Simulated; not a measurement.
# PdHgCl6Rb2, r2SCAN with spin-orbit coupling: a self-consistent calculation at fixed positions

Program: an electronic-structure code (development build), plane waves with its own PAW datasets. The cell is a known structure type with other elements put in, at an estimated volume. It was generated, and needn't be a real material.

## Input

Lengths are in Å, energies in eV and positions fractional. Keys for the starting density, mixing and convergence are left out.

```yaml
crystal:
  lattice:
    - [0.0, 7.392825, 0.0]
    - [7.392825, 0.0, 0.0]
    - [3.696412, 3.696412, -5.408341]
  atoms:
    - { symbol: Pd, position: [0.0, 0.0, 0.0] }
    - { symbol: Hg, position: [0.5, 0.5, 0.0] }
    - { symbol: Cl, position: [0.288, 0.288, 0.424] }
    - { symbol: Cl, position: [0.712, 0.712, 0.576] }
    - { symbol: Rb, position: [0.75, 0.25, 0.5] }
    - { symbol: Rb, position: [0.25, 0.75, 0.5] }
    - { symbol: Cl, position: [0.218, 0.218, 0.0] }
    - { symbol: Cl, position: [0.218, 0.782, 0.0] }
    - { symbol: Cl, position: [0.782, 0.782, 0.0] }
    - { symbol: Cl, position: [0.782, 0.218, 0.0] }
kpoints:
  mp_grid: { grid: [3, 3, 4], shift: [0.5, 0.5, 0.5] }
magnetization:
  noncollinear: true
  spin_orbit: true
scf:
  occupations: { method: fermi_dirac, width: 0.0118 }
hamiltonian:
  pseudopotentials: { kind: paw_fr }
  xc: r2scan
basis:
  ecutwfc: 500
```

## Result

- Free energy: -33841.8896 eV per cell, -3384.1890 eV per atom (its zero depends on the PAW datasets)
- Energy extrapolated to zero smearing: -33841.8896 eV per cell
- Valence electrons: 98
- k-points at the start of the run: 12
- Spin: spinor wavefunctions, with every site's spin moment under 0.01 μB

Electrons near each atom are the smooth valence density's integral over a sphere (radii in Å: Pd 1.40, Hg 1.40, Cl 1.28, Rb 1.40). The spheres may overlap, only waves up to 11 Å⁻¹ are summed, and the values aren't ionic charges.

| Atom | Electrons |
|---|---|
| Pd 1 | 17.48 |
| Hg 2 | 18.63 |
| Cl 3 | 6.26 |
| Cl 4 | 6.26 |
| Rb 5 | 7.42 |
| Rb 6 | 7.42 |
| Cl 7 | 6.27 |
| Cl 8 | 6.27 |
| Cl 9 | 6.27 |
| Cl 10 | 6.27 |

Long-wave Fourier components of the smooth valence density, as its integral over the cell times exp(-iG·r), in electrons:

| h k l | d, Å | Re | Im |
|---|---|---|---|
| 0 1 1 | 6.104 | 0.45 | 0.00 |
| 1 0 0 | 6.104 | 0.45 | 0.00 |
| 1 0 1 | 6.104 | 0.45 | 0.00 |
| 0 1 0 | 6.104 | 0.45 | 0.00 |
| 0 0 1 | 5.408 | 31.8 | 0.00 |
| 1 1 1 | 5.228 | 30.9 | 0.00 |
| 1 -1 0 | 5.228 | 30.9 | 0.00 |
| 1 1 2 | 3.759 | 31.0 | 0.00 |
| 1 -1 -1 | 3.759 | 31.0 | 0.00 |
| 1 1 0 | 3.759 | 31.0 | 0.00 |
| 1 -1 1 | 3.759 | 31.0 | 0.00 |
| 0 2 1 | 3.696 | 30.3 | 0.00 |
| 2 0 1 | 3.696 | 30.3 | 0.00 |
| 0 1 2 | 3.241 | 7.25 | 0.00 |

This state isn't known to be the ground state.
